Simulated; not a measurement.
# Gd3Mg3Pt3, PBE: a self-consistent calculation at fixed positions

Program: an electronic-structure code (development build), plane waves with its own PAW datasets. The cell is a crystal's, with a point defect. It was generated, and needn't be a real material.

## Input

Lengths are in Å, energies in eV and positions fractional. Keys for the starting density, mixing and convergence are left out.

```yaml
crystal:
  lattice:
    - [7.376669, 0.046742, -0.001698]
    - [-3.647854, 6.536513, 0.020849]
    - [-0.000941, 0.0128, 4.094035]
  atoms:
    - { symbol: Gd, position: [0.744834, 0.994741, 0.516791] }
    - { symbol: Mg, position: [0.301136, 0.272674, 0.510403] }
    - { symbol: Mg, position: [0.023031, 0.787184, 0.534429] }
    - { symbol: Gd, position: [0.413064, 0.029997, 0.046953] }
    - { symbol: Gd, position: [0.573523, 0.561373, 0.994684] }
    - { symbol: Mg, position: [0.947685, 0.350986, 0.953281] }
    - { symbol: Pt, position: [0.000295, 0.949604, 0.020094] }
    - { symbol: Pt, position: [0.324643, 0.66486, 0.489045] }
    - { symbol: Pt, position: [0.666607, 0.316416, 0.429813] }
kpoints:
  mp_grid: { grid: [3, 3, 5], shift: [0.0, 0.0, 0.0] }
magnetization:
  spin_polarized: false
scf:
  occupations: { method: fermi_dirac }
  lower_state_search: "off"
hamiltonian:
  pseudopotentials: { kind: paw }
  xc: pbe
basis:
  ecutwfc: 420
```

## Result

- Free energy: -71321.5156 eV per cell, -7924.6128 eV per atom (its zero depends on the PAW datasets)
- Energy extrapolated to zero smearing: -71320.2712 eV per cell
- Valence electrons: 138
- k-points at the start of the run: 23
- Spin: not polarised

Electrons near each atom are the smooth valence density's integral over a sphere (radii in Å: Gd 1.40, Mg 1.40, Pt 1.40). The spheres may overlap, only waves up to 11 Å⁻¹ are summed, and the values aren't ionic charges.

| Atom | Electrons |
|---|---|
| Gd 1 | 16.06 |
| Mg 2 | 9.14 |
| Mg 3 | 9.34 |
| Gd 4 | 16.06 |
| Gd 5 | 15.91 |
| Mg 6 | 8.88 |
| Pt 7 | 17.14 |
| Pt 8 | 16.91 |
| Pt 9 | 17.14 |

Long-wave Fourier components of the smooth valence density, as the integral over the cell of the density times exp(-iG·r), in electrons:

| h k l | d, Å | Re | Im |
|---|---|---|---|
| 0 1 0 | 6.559 | 12.6 | 0.21 |
| 1 0 0 | 6.464 | -12.5 | 7.05 |
| 1 -1 0 | 6.396 | 3.44 | -5.97 |
| 0 0 1 | 4.094 | -8.03 | -5.97 |
| 1 1 0 | 3.782 | 27.8 | 8.43 |
| 1 -2 0 | 3.741 | 10.3 | -13.8 |
| 2 -1 0 | 3.688 | 6.84 | 1.09 |
| 0 1 1 | 3.483 | 2.08 | -2.57 |
| 0 1 -1 | 3.463 | 9.61 | 2.19 |
| 1 0 1 | 3.463 | 6.07 | 7.08 |
| 1 0 -1 | 3.455 | 4.86 | -7.95 |
| 1 -1 -1 | 3.454 | 21.0 | -16.4 |
| 1 -1 1 | 3.443 | 6.89 | -8.64 |
| 0 2 0 | 3.280 | 9.84 | 6.52 |

This state isn't known to be the ground state. Spin polarisation was switched off, and a magnetic state may lie much lower.
